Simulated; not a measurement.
# Br3KGe, PBE: a self-consistent calculation at fixed positions

Program: an electronic-structure code (development build), plane waves with its own PAW datasets. The cell is a known structure type with other elements put in, then strained and with its atoms displaced. It was generated, and needn't be a real material.

## Input

Lengths are in Å, energies in eV and positions fractional. Keys for the starting density, mixing and convergence are left out.

```yaml
crystal:
  lattice:
    - [3.885687, 2.259117, 3.308176]
    - [-3.876913, 2.258369, 3.298319]
    - [0.003739, -4.469888, 3.270768]
  atoms:
    - { symbol: Br, position: [0.526738, 0.026987, 0.493199] }
    - { symbol: Br, position: [0.453239, 0.488993, 0.021554] }
    - { symbol: Br, position: [0.995041, 0.488066, 0.5106] }
    - { symbol: K, position: [0.99783, 0.069065, 0.012625] }
    - { symbol: Ge, position: [0.534667, 0.504059, 0.591532] }
kpoints:
  mp_grid: { grid: [3, 3, 3], shift: [0.0, 0.5, 0.0] }
magnetization:
  spin_polarized: false
scf:
  occupations: { method: fermi_dirac }
  lower_state_search: "off"
hamiltonian:
  pseudopotentials: { kind: paw }
  xc: pbe
basis:
  ecutwfc: 420
```

## Result

- Free energy: -14187.3715 eV per cell, -2837.4743 eV per atom (its zero depends on the PAW datasets)
- Energy extrapolated to zero smearing: -14187.3715 eV per cell
- Valence electrons: 44
- k-points at the start of the run: 14
- Spin: not polarised

Electrons near each atom are the smooth valence density's integral over a sphere (radii in Å: Br 1.40, K 1.40, Ge 1.40). The spheres may overlap, only waves up to 11 Å⁻¹ are summed, and the values aren't ionic charges.

| Atom | Electrons |
|---|---|
| Br 1 | 6.06 |
| Br 2 | 6.11 |
| Br 3 | 6.08 |
| K 4 | 7.77 |
| Ge 5 | 12.59 |

Long-wave Fourier components of the smooth valence density, as its integral over the cell times exp(-iG·r), in electrons:

| h k l | d, Å | Re | Im |
|---|---|---|---|
| 1 0 0 | 5.577 | -9.85 | 2.22 |
| 0 1 0 | 5.565 | -11.1 | -4.45 |
| 0 0 1 | 5.536 | -8.62 | 5.40 |
| 1 1 0 | 4.000 | 11.9 | -2.68 |
| 1 0 1 | 3.975 | 9.58 | -9.22 |
| 0 1 1 | 3.967 | 10.1 | -8.34 |
| 1 0 -1 | 3.884 | 12.2 | 1.31 |
| 0 1 -1 | 3.884 | 10.8 | 4.13 |
| 1 -1 0 | 3.881 | 11.7 | 1.70 |
| 1 1 1 | 3.292 | 7.69 | 4.61 |
| 1 1 -1 | 3.194 | 4.59 | -4.09 |
| 1 -1 1 | 3.180 | 7.25 | 8.81 |
| 1 -1 -1 | 3.176 | 4.75 | 0.04 |
| 2 0 0 | 2.788 | 19.9 | -2.99 |

This state isn't known to be the ground state.
